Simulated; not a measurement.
# Sn6Ni2Hf2, PBEsol: a self-consistent calculation at fixed positions

Program: an electronic-structure code (development build), plane waves with its own PAW datasets. The cell is a known structure type with other elements put in, at an estimated volume. It was generated, and needn't be a real material.

## Input

Lengths are in Å, energies in eV and positions fractional. Keys for the starting density, mixing and convergence are left out.

```yaml
crystal:
  lattice:
    - [0.0, 9.12355967, 0.0]
    - [4.56177984, 0.0, 0.0]
    - [2.28088942, 2.28088942, -5.23546004]
  atoms:
    - { symbol: Sn, position: [0.375, 0.25, 0.5] }
    - { symbol: Sn, position: [0.875, 0.25, 0.5] }
    - { symbol: Sn, position: [0.125, 0.75, 0.5] }
    - { symbol: Sn, position: [0.625, 0.75, 0.5] }
    - { symbol: Sn, position: [0.2145, 0.429, 0.142] }
    - { symbol: Sn, position: [0.7145, 0.429, 0.142] }
    - { symbol: Ni, position: [0.3295, 0.659, 0.682], spin: 2.0 }
    - { symbol: Ni, position: [0.8295, 0.659, 0.682], spin: -2.0 }
    - { symbol: Hf, position: [0.0, 0.0, 0.0] }
    - { symbol: Hf, position: [0.5, 0.0, 0.0] }
kpoints:
  mp_grid: { grid: [2, 4, 4], shift: [0.5, 0.0, 0.0] }
magnetization:
  spin_polarized: true
scf:
  occupations: { method: fermi_dirac, width: 0.0275 }
hamiltonian:
  pseudopotentials: { kind: paw }
  xc: pbesol
basis:
  ecutwfc: 420
```

## Result

- Free energy: -78502.8037 eV per cell, -7850.2804 eV per atom (its zero depends on the PAW datasets)
- Energy extrapolated to zero smearing: -78502.7979 eV per cell
- Valence electrons: 172
- k-points at the start of the run: 16 (the crystal's symmetry wasn't imposed)
- Spin: collinear, with every site's spin moment under 0.01 μB

Electrons near each atom are the smooth valence density's integral over a sphere (radii in Å: Sn 1.40, Ni 1.38, Hf 1.40). The spheres may overlap, only waves up to 11 Å⁻¹ are summed, and the values aren't ionic charges.

| Atom | Electrons |
|---|---|
| Sn 1 | 12.40 |
| Sn 2 | 12.40 |
| Sn 3 | 12.40 |
| Sn 4 | 12.40 |
| Sn 5 | 12.44 |
| Sn 6 | 12.44 |
| Ni 7 | 17.97 |
| Ni 8 | 17.97 |
| Hf 9 | 23.62 |
| Hf 10 | 23.62 |

Long-wave Fourier components of the smooth valence density, as its integral over the cell times exp(-iG·r), in electrons:

| h k l | d, Å | Re | Im |
|---|---|---|---|
| 0 0 1 | 5.236 | -0.29 | 12.0 |
| 0 1 0 | 4.182 | 5.74 | 17.2 |
| 2 0 0 | 4.182 | 5.78 | 17.2 |
| 0 1 1 | 4.182 | 5.74 | -17.2 |
| 2 0 1 | 4.182 | 5.78 | -17.2 |
| 2 -1 0 | 3.226 | 47.1 | -0.01 |
| 2 1 1 | 3.226 | 47.1 | -0.01 |
| 0 1 -1 | 2.772 | 55.1 | -11.0 |
| 2 0 -1 | 2.772 | 55.1 | -11.0 |
| 0 1 2 | 2.772 | 55.1 | 11.0 |
| 2 0 2 | 2.772 | 55.1 | 11.0 |
| 2 1 0 | 2.746 | 61.0 | -12.0 |
| 2 -1 1 | 2.746 | 61.0 | 12.0 |
| 2 -1 -1 | 2.746 | 61.0 | -12.0 |

This state isn't known to be the ground state.
